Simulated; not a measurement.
# Rh2Sc2, a composed functional: a self-consistent calculation at fixed positions

Program: an electronic-structure code (development build), plane waves with its own PAW datasets. The cell is a known structure type with other elements put in, then strained and with its atoms displaced. It was generated, and needn't be a real material.

## Input

Lengths are in Å, energies in eV and positions fractional. Keys for the starting density, mixing and convergence are left out.

```yaml
crystal:
  lattice:
    - [3.300575, -0.001325, 0.029015]
    - [1.652138, -5.002721, -0.009085]
    - [-0.033736, -0.019648, -4.020456]
  atoms:
    - { symbol: Rh, position: [0.401168, 0.159554, 0.748882] }
    - { symbol: Rh, position: [0.591644, 0.821286, 0.278505] }
    - { symbol: Sc, position: [0.163271, 0.722174, 0.73807] }
    - { symbol: Sc, position: [0.865561, 0.276952, 0.253689] }
kpoints:
  mp_grid: { grid: [6, 4, 5], shift: [0.0, 0.5, 0.0] }
magnetization:
  spin_polarized: false
scf:
  occupations: { method: fermi_dirac }
  lower_state_search: "off"
hamiltonian:
  pseudopotentials: { kind: paw }
  xc: { exchange: { rpbe: 0.34, b88: 0.66 }, correlation: pbe }
basis:
  ecutwfc: 420
```

## Result

- Free energy: -17117.4854 eV per cell, -4279.3714 eV per atom (its zero depends on the PAW datasets)
- Energy extrapolated to zero smearing: -17117.4522 eV per cell
- Valence electrons: 56
- k-points at the start of the run: 60
- Spin: not polarised

Electrons near each atom are the smooth valence density's integral over a sphere (radii in Å: Rh 1.40, Sc 1.40). The spheres may overlap, only waves up to 11 Å⁻¹ are summed, and the values aren't ionic charges.

| Atom | Electrons |
|---|---|
| Rh 1 | 16.54 |
| Rh 2 | 16.57 |
| Sc 3 | 9.89 |
| Sc 4 | 9.81 |

Long-wave Fourier components of the smooth valence density, as the integral over the cell of the density times exp(-iG·r), in electrons:

| h k l | d, Å | Re | Im |
|---|---|---|---|
| 0 1 0 | 5.002 | 10.9 | 0.83 |
| 0 0 1 | 4.020 | -3.22 | 0.20 |
| 0 1 1 | 3.148 | 5.59 | -0.86 |
| 1 1 0 | 3.135 | -10.8 | -2.46 |
| 1 0 0 | 3.133 | -10.6 | -1.14 |
| 0 1 -1 | 3.119 | -7.14 | -3.29 |
| 0 2 0 | 2.501 | -19.5 | -1.20 |
| 1 0 -1 | 2.495 | -17.4 | 0.08 |
| 1 1 -1 | 2.488 | 16.6 | 0.78 |
| 1 1 1 | 2.456 | -14.3 | 0.51 |
| 1 0 1 | 2.448 | 19.2 | -1.22 |
| 1 2 0 | 2.347 | -8.91 | 0.60 |
| 1 -1 0 | 2.345 | -7.34 | 0.77 |
| 0 2 1 | 2.133 | 16.5 | 0.54 |

This state isn't known to be the ground state.
